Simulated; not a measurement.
# Ag2N2Mn6, r2SCAN: a self-consistent calculation at fixed positions

Program: an electronic-structure code (development build), plane waves with its own PAW datasets. The cell is a slab in vacuum. It was generated, and needn't be a real material.

## Input

Lengths are in Å, energies in eV and positions fractional. Keys for the starting density, mixing and convergence are left out.

```yaml
crystal:
  lattice:
    - [3.963908, 0.0, 0.0]
    - [-0.130996, 4.172137, 0.0]
    - [0.0, 0.0, 17.648743]
  atoms:
    - { symbol: Ag, position: [0.982327, 0.958434, 0.059456] }
    - { symbol: Ag, position: [0.979717, 0.899126, 0.298668] }
    - { symbol: "N", position: [0.497219, 0.452019, 0.185107] }
    - { symbol: "N", position: [0.486647, 0.42069, 0.413167] }
    - { symbol: Mn, position: [0.466607, 0.955264, 0.174223] }
    - { symbol: Mn, position: [0.447111, 0.920399, 0.406938] }
    - { symbol: Mn, position: [0.500431, 0.494677, 0.058965] }
    - { symbol: Mn, position: [0.477278, 0.415409, 0.293998] }
    - { symbol: Mn, position: [0.978, 0.444444, 0.17894] }
    - { symbol: Mn, position: [0.942125, 0.402001, 0.409172] }
kpoints:
  mp_grid: { grid: [5, 4, 1], shift: [0.5, 0.0, 0.0] }
magnetization:
  spin_polarized: false
scf:
  occupations: { method: fermi_dirac }
  lower_state_search: "off"
hamiltonian:
  pseudopotentials: { kind: paw }
  xc: r2scan
basis:
  ecutwfc: 500
```

## Result

- Free energy: -39388.5483 eV per cell, -3938.8548 eV per atom (its zero depends on the PAW datasets)
- Energy extrapolated to zero smearing: -39388.1578 eV per cell
- Valence electrons: 138
- k-points at the start of the run: 11
- Spin: not polarised

Electrons near each atom are the smooth valence density's integral over a sphere (radii in Å: Ag 1.40, N 1.02, Mn 1.40). The spheres may overlap, only waves up to 11 Å⁻¹ are summed, and the values aren't ionic charges.

| Atom | Electrons |
|---|---|
| Ag 1 | 18.04 |
| Ag 2 | 18.15 |
| N 3 | 4.98 |
| N 4 | 4.90 |
| Mn 5 | 14.38 |
| Mn 6 | 14.31 |
| Mn 7 | 14.01 |
| Mn 8 | 14.61 |
| Mn 9 | 14.64 |
| Mn 10 | 14.66 |

Long-wave Fourier components of the smooth valence density, as its integral over the cell times exp(-iG·r), in electrons:

| h k l | d, Å | Re | Im |
|---|---|---|---|
| 0 0 1 | 17.649 | 7.67 | -94.1 |
| 0 0 2 | 8.824 | -9.96 | 0.06 |
| 0 0 3 | 5.883 | 10.7 | -32.4 |
| 0 0 4 | 4.412 | -13.1 | -4.04 |
| 0 1 0 | 4.172 | -1.99 | 1.25 |
| 0 1 1 | 4.060 | 3.43 | 6.42 |
| 0 1 -1 | 4.060 | 2.47 | 2.00 |
| 1 0 0 | 3.962 | -1.93 | 1.04 |
| 1 0 1 | 3.866 | 3.05 | 2.68 |
| 1 0 -1 | 3.866 | 3.07 | -0.85 |
| 0 1 2 | 3.772 | 3.90 | 0.08 |
| 0 1 -2 | 3.772 | 0.34 | 0.79 |
| 1 0 2 | 3.614 | 0.68 | 1.41 |
| 1 0 -2 | 3.614 | 0.40 | 1.88 |

This state isn't known to be the ground state.
